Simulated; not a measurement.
# NGeCa2Br, PBE with spin-orbit coupling: a self-consistent calculation at fixed positions

Program: an electronic-structure code (development build), plane waves with its own PAW datasets. The cell is a crystal's, with a point defect. It was generated, and needn't be a real material.

## Input

Lengths are in Å, energies in eV and positions fractional. Keys for the starting density, mixing and convergence are left out.

```yaml
crystal:
  lattice:
    - [4.733477, 0.020806, 0.049163]
    - [0.020806, 4.80655, 0.045912]
    - [0.049163, 0.045912, 4.817051]
  atoms:
    - { symbol: "N", position: [0.493923, 0.506015, 0.50781] }
    - { symbol: Ge, position: [0.003515, 0.984681, 0.994895] }
    - { symbol: Ca, position: [0.000691, 0.501145, 0.493138] }
    - { symbol: Ca, position: [0.504886, 0.003907, 0.48875] }
    - { symbol: Br, position: [0.499549, 0.497472, 0.000701] }
kpoints:
  mp_grid: { grid: [4, 4, 4], shift: [0.5, 0.5, 0.0] }
magnetization:
  noncollinear: true
  spin_orbit: true
scf:
  occupations: { method: fermi_dirac }
hamiltonian:
  pseudopotentials: { kind: paw_fr }
  xc: pbe
basis:
  ecutwfc: 420
```

## Result

- Free energy: -11097.6304 eV per cell, -2219.5261 eV per atom (its zero depends on the PAW datasets)
- Energy extrapolated to zero smearing: -11097.5768 eV per cell
- Valence electrons: 46
- k-points at the start of the run: 32
- Spin: spinor wavefunctions, with every site's spin moment under 0.01 μB

Electrons near each atom are the smooth valence density's integral over a sphere (radii in Å: N 1.02, Ge 1.40, Ca 1.40, Br 1.40). The spheres may overlap, only waves up to 11 Å⁻¹ are summed, and the values aren't ionic charges.

| Atom | Electrons |
|---|---|
| N 1 | 4.68 |
| Ge 2 | 12.64 |
| Ca 3 | 8.54 |
| Ca 4 | 8.51 |
| Br 5 | 5.96 |

Long-wave Fourier components of the smooth valence density, as its integral over the cell times exp(-iG·r), in electrons:

| h k l | d, Å | Re | Im |
|---|---|---|---|
| 0 0 1 | 4.816 | -2.94 | -0.29 |
| 0 1 0 | 4.806 | 2.49 | 1.11 |
| 1 0 0 | 4.733 | 2.57 | -0.25 |
| 0 1 1 | 3.434 | 10.7 | 0.88 |
| 1 0 1 | 3.410 | 10.7 | 0.09 |
| 1 1 0 | 3.386 | 5.24 | 1.25 |
| 0 1 -1 | 3.370 | 10.7 | 0.89 |
| 1 -1 0 | 3.358 | 5.17 | -0.97 |
| 1 0 -1 | 3.341 | 10.6 | -0.57 |
| 1 1 1 | 2.807 | 19.0 | 1.42 |
| 1 -1 1 | 2.756 | 18.7 | -0.34 |
| 1 -1 -1 | 2.753 | 18.6 | -2.39 |
| 1 1 -1 | 2.734 | 18.5 | -0.65 |
| 0 0 2 | 2.408 | 22.0 | 1.26 |

This state isn't known to be the ground state.
